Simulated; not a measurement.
# Y2BaNiO4, PBEsol +U: a self-consistent calculation at fixed positions

Program: an electronic-structure code (development build), plane waves with its own PAW datasets. The cell is a crystal's, with a point defect. It was generated, and needn't be a real material.

## Input

Lengths are in Å, energies in eV and positions fractional. Keys for the starting density, mixing and convergence are left out.

```yaml
crystal:
  lattice:
    - [-0.022455, 5.827998, -0.095985]
    - [3.704674, -0.014653, -0.084065]
    - [1.967867, 3.001117, -5.804287]
  atoms:
    - { symbol: "Y", position: [0.711939, 0.19082, 0.585683] }
    - { symbol: "Y", position: [0.290259, 0.777925, 0.425562] }
    - { symbol: Ba, position: [0.978971, 0.986073, 0.028826] }
    - { symbol: Ni, position: [0.491546, 0.514461, 0.997225] }
    - { symbol: O, position: [0.114983, 0.369075, 0.291192] }
    - { symbol: O, position: [0.580009, 0.351075, 0.301801] }
    - { symbol: O, position: [0.44435, 0.654693, 0.693829] }
    - { symbol: O, position: [0.469785, 0.98707, 0.015739] }
kpoints:
  mp_grid: { grid: [4, 5, 3], shift: [0.5, 0.5, 0.5] }
magnetization:
  spin_polarized: true
scf:
  occupations: { method: fermi_dirac }
hamiltonian:
  pseudopotentials: { kind: paw }
  xc: pbesol
  hubbard:
    projectors: atomic
    sites: [{ species: Ni, l: d, u_eff: 3.5 }]
    double_counting: amf
basis:
  ecutwfc: 420
```

## Result

- Free energy: -21510.5626 eV per cell, -2688.8203 eV per atom (its zero depends on the PAW datasets)
- Energy extrapolated to zero smearing: -21510.5234 eV per cell
- Valence electrons: 74
- k-points at the start of the run: 30
- Spin: collinear
- Total spin moment of the cell: about 1.1 μB

Electrons near each atom are the smooth valence density's integral over a sphere (radii in Å: Y 1.40, Ba 1.40, Ni 1.38, O 0.95). The spheres may overlap, only waves up to 11 Å⁻¹ are summed, and the values aren't ionic charges. The spin moments are the program's own, from other spheres that don't overlap.

| Atom | Electrons | Spin moment, μB |
|---|---|---|
| Y 1 | 9.07 | 0.01 |
| Y 2 | 8.96 | 0.01 |
| Ba 3 | 7.38 | 0.00 |
| Ni 4 | 18.17 | 0.80 |
| O 5 | 5.65 | 0.01 |
| O 6 | 5.64 | 0.04 |
| O 7 | 5.66 | 0.04 |
| O 8 | 5.75 | 0.00 |

Eigenvalues of the Hubbard occupation matrices (spin up; spin down):

- Ni 4 3d: 0.80 0.98 0.98 0.99 0.99; 0.21 0.80 0.97 0.98 0.99

Long-wave Fourier components of the smooth valence density, as its integral over the cell times exp(-iG·r), in electrons:

| h k l | d, Å | Re | Im |
|---|---|---|---|
| 0 0 1 | 5.708 | 8.86 | -6.44 |
| 1 0 1 | 5.260 | -16.2 | -5.32 |
| 1 0 0 | 5.120 | -24.8 | -3.76 |
| 0 1 1 | 3.569 | -10.6 | 4.96 |
| 0 1 0 | 3.476 | -10.9 | -1.06 |
| 1 0 2 | 3.235 | -4.39 | 1.47 |
| 1 0 -1 | 3.138 | -5.74 | 3.78 |
| 1 -1 0 | 3.137 | 3.32 | 7.25 |
| 1 1 1 | 3.112 | 4.28 | 2.78 |
| 2 0 1 | 2.913 | 18.1 | 4.32 |
| 0 0 2 | 2.854 | 15.0 | 0.14 |
| 1 1 2 | 2.798 | 15.9 | -1.79 |
| 1 -1 -1 | 2.773 | 23.4 | -1.03 |
| 1 -1 1 | 2.726 | 15.2 | -0.07 |

This state isn't known to be the ground state.
